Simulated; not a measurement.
# Sb2La4, PBE: a self-consistent calculation at fixed positions

Program: an electronic-structure code (development build), plane waves with its own PAW datasets. The cell is a known structure type with other elements put in, at an estimated volume. It was generated, and needn't be a real material.

## Input

Lengths are in Å, energies in eV and positions fractional. Keys for the starting density, mixing and convergence are left out.

```yaml
crystal:
  lattice:
    - [0.0, 4.989832, 0.0]
    - [4.989832, 0.0, 0.0]
    - [2.494916, 2.494916, -8.718906]
  atoms:
    - { symbol: Sb, position: [0.1322, 0.1322, 0.7356] }
    - { symbol: La, position: [0.658, 0.658, 0.684] }
    - { symbol: La, position: [0.3238, 0.3238, 0.3524] }
    - { symbol: La, position: [0.5, 0.0, 0.0] }
    - { symbol: La, position: [0.0, 0.5, 0.0] }
    - { symbol: Sb, position: [0.8549, 0.8549, 0.2902] }
kpoints:
  mp_grid: { grid: [4, 4, 2], shift: [0.5, 0.5, 0.5] }
magnetization:
  spin_polarized: false
scf:
  occupations: { method: gaussian, width: 0.2565 }
  lower_state_search: "off"
hamiltonian:
  pseudopotentials: { kind: paw }
  xc: pbe
basis:
  ecutwfc: 420
```

## Result

- Free energy: -37974.3995 eV per cell, -6329.0666 eV per atom (its zero depends on the PAW datasets)
- Energy extrapolated to zero smearing: -37974.2596 eV per cell
- Valence electrons: 74
- k-points at the start of the run: 10
- Spin: not polarised

Electrons near each atom are the smooth valence density's integral over a sphere (radii in Å: Sb 1.40, La 1.40). The spheres may overlap, only waves up to 11 Å⁻¹ are summed, and the values aren't ionic charges.

| Atom | Electrons |
|---|---|
| Sb 1 | 13.17 |
| La 2 | 8.16 |
| La 3 | 8.12 |
| La 4 | 8.28 |
| La 5 | 8.28 |
| Sb 6 | 13.12 |

Long-wave Fourier components of the smooth valence density, as its integral over the cell times exp(-iG·r), in electrons:

| h k l | d, Å | Re | Im |
|---|---|---|---|
| 0 0 1 | 8.719 | 4.88 | 1.50 |
| 0 1 0 | 4.797 | 8.34 | 0.25 |
| 0 1 1 | 4.797 | 8.34 | -0.25 |
| 1 0 0 | 4.797 | 8.34 | 0.25 |
| 1 0 1 | 4.797 | 8.34 | -0.25 |
| 0 0 2 | 4.359 | -14.4 | 4.94 |
| 0 1 2 | 3.786 | -7.38 | 0.33 |
| 0 1 -1 | 3.786 | -7.37 | -0.33 |
| 1 0 2 | 3.786 | -7.38 | 0.33 |
| 1 0 -1 | 3.786 | -7.37 | -0.33 |
| 1 1 1 | 3.528 | 20.2 | 0.00 |
| 1 -1 0 | 3.528 | 20.2 | 0.00 |
| 1 1 0 | 3.271 | -16.8 | -0.80 |
| 1 1 2 | 3.271 | -16.8 | 0.80 |

This state isn't known to be the ground state.
